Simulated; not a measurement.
# Ca3KAu4Bi4, RPBE: a self-consistent calculation at fixed positions

Program: an electronic-structure code (development build), plane waves with its own PAW datasets. The cell is a crystal's, with a point defect. It was generated, and needn't be a real material.

## Input

Lengths are in Å, energies in eV and positions fractional. Keys for the starting density, mixing and convergence are left out.

```yaml
crystal:
  lattice:
    - [-7.024661, 3.49929, 3.54957]
    - [3.488074, -3.428659, 6.979998]
    - [3.49494, 3.454848, 0.009661]
  atoms:
    - { symbol: Ca, position: [0.970084, 0.987068, 0.870585] }
    - { symbol: Ca, position: [0.01004, 0.49777, 0.555279] }
    - { symbol: Ca, position: [0.494861, 0.717801, 0.21596] }
    - { symbol: K, position: [0.477726, 0.284122, 0.752294] }
    - { symbol: Au, position: [0.135857, 0.187202, 0.547253] }
    - { symbol: Au, position: [0.118908, 0.643304, 0.116091] }
    - { symbol: Au, position: [0.629883, 0.928535, 0.839764] }
    - { symbol: Au, position: [0.609351, 0.437855, 0.327041] }
    - { symbol: Bi, position: [0.277815, 0.350709, 0.152123] }
    - { symbol: Bi, position: [0.263302, 0.876792, 0.687821] }
    - { symbol: Bi, position: [0.765872, 0.107992, 0.350685] }
    - { symbol: Bi, position: [0.746265, 0.592596, 0.874414] }
kpoints:
  mp_grid: { grid: [3, 2, 4], shift: [0.5, 0.5, 0.0] }
magnetization:
  spin_polarized: false
scf:
  occupations: { method: fermi_dirac, width: 0.0425 }
  lower_state_search: "off"
hamiltonian:
  pseudopotentials: { kind: paw }
  xc: rpbe
basis:
  ecutwfc: 420
```

## Result

- Free energy: -109312.3045 eV per cell, -9109.3587 eV per atom (its zero depends on the PAW datasets)
- Energy extrapolated to zero smearing: -109312.2911 eV per cell
- Valence electrons: 175
- k-points at the start of the run: 12
- Spin: not polarised

Electrons near each atom are the smooth valence density's integral over a sphere (radii in Å: Ca 1.40, K 1.40, Au 1.40, Bi 1.40). The spheres may overlap, only waves up to 11 Å⁻¹ are summed, and the values aren't ionic charges.

| Atom | Electrons |
|---|---|
| Ca 1 | 8.50 |
| Ca 2 | 8.47 |
| Ca 3 | 8.49 |
| K 4 | 8.07 |
| Au 5 | 17.90 |
| Au 6 | 17.84 |
| Au 7 | 17.85 |
| Au 8 | 17.97 |
| Bi 9 | 12.95 |
| Bi 10 | 12.85 |
| Bi 11 | 12.89 |
| Bi 12 | 12.89 |

Long-wave Fourier components of the smooth valence density, as its integral over the cell times exp(-iG·r), in electrons:

| h k l | d, Å | Re | Im |
|---|---|---|---|
| 0 1 0 | 8.407 | -7.28 | -2.59 |
| 1 0 0 | 8.122 | -2.89 | -1.37 |
| 1 -1 0 | 6.389 | 8.35 | 4.20 |
| 1 1 0 | 5.414 | -2.05 | 2.53 |
| 1 0 -1 | 4.713 | -4.46 | 0.21 |
| 0 0 1 | 4.694 | 1.08 | 1.23 |
| 1 -1 -1 | 4.212 | -11.4 | 1.29 |
| 0 2 0 | 4.204 | 11.1 | -1.08 |
| 0 1 -1 | 4.169 | 3.95 | -3.16 |
| 2 0 0 | 4.061 | -13.0 | -46.8 |
| 0 1 1 | 4.032 | -14.0 | 61.5 |
| 1 1 -1 | 4.016 | -26.4 | 46.9 |
| 1 -2 0 | 4.011 | -4.34 | 68.1 |
| 2 -1 0 | 3.917 | -11.8 | 3.80 |

This state isn't known to be the ground state.
